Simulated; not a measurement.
# Cd2O2Br2, r2SCAN: a self-consistent calculation at fixed positions

Program: an electronic-structure code (development build), plane waves with its own PAW datasets. The cell is a known structure type with other elements put in, then strained and with its atoms displaced. It was generated, and needn't be a real material.

## Input

Lengths are in Å, energies in eV and positions fractional. Keys for the starting density, mixing and convergence are left out.

```yaml
crystal:
  lattice:
    - [3.881774, 0.071169, -0.073708]
    - [0.071169, 4.030004, 0.046688]
    - [-0.135322, 0.085716, 7.13376]
  atoms:
    - { symbol: Cd, position: [0.238966, 0.254051, 0.153837] }
    - { symbol: Cd, position: [0.7546, 0.771205, 0.841039] }
    - { symbol: O, position: [0.758639, 0.255327, 0.0072] }
    - { symbol: O, position: [0.241515, 0.756727, 0.990316] }
    - { symbol: Br, position: [0.243261, 0.240658, 0.645349] }
    - { symbol: Br, position: [0.769517, 0.743108, 0.365637] }
kpoints:
  mp_grid: { grid: [5, 5, 3], shift: [0.5, 0.5, 0.5] }
magnetization:
  spin_polarized: false
scf:
  occupations: { method: gaussian, width: 0.044 }
  lower_state_search: "off"
hamiltonian:
  pseudopotentials: { kind: paw }
  xc: r2scan
basis:
  ecutwfc: 500
```

## Result

- Free energy: -23256.6676 eV per cell, -3876.1113 eV per atom (its zero depends on the PAW datasets)
- Energy extrapolated to zero smearing: -23256.6620 eV per cell
- Valence electrons: 66
- k-points at the start of the run: 38
- Spin: not polarised

Electrons near each atom are the smooth valence density's integral over a sphere (radii in Å: Cd 1.40, O 0.95, Br 1.40). The spheres may overlap, only waves up to 11 Å⁻¹ are summed, and the values aren't ionic charges.

| Atom | Electrons |
|---|---|
| Cd 1 | 18.62 |
| Cd 2 | 18.61 |
| O 3 | 5.53 |
| O 4 | 5.53 |
| Br 5 | 5.98 |
| Br 6 | 5.98 |

Long-wave Fourier components of the smooth valence density, as its integral over the cell times exp(-iG·r), in electrons:

| h k l | d, Å | Re | Im |
|---|---|---|---|
| 0 0 1 | 7.128 | 24.2 | 0.68 |
| 0 1 0 | 4.027 | 1.80 | -0.11 |
| 1 0 0 | 3.878 | 2.73 | 0.03 |
| 0 0 2 | 3.564 | -2.99 | -0.12 |
| 0 1 1 | 3.544 | -18.4 | 1.61 |
| 0 1 -1 | 3.470 | 20.0 | -2.91 |
| 1 0 -1 | 3.463 | 19.2 | 0.14 |
| 1 0 1 | 3.353 | -17.1 | -1.20 |
| 1 1 0 | 2.846 | -22.2 | 1.14 |
| 1 -1 0 | 2.744 | 21.4 | 1.77 |
| 0 1 2 | 2.702 | -28.9 | 1.19 |
| 1 0 -2 | 2.676 | 26.2 | -0.14 |
| 1 1 -1 | 2.653 | -0.91 | 0.60 |
| 0 1 -2 | 2.637 | 27.1 | -1.98 |

This state isn't known to be the ground state.
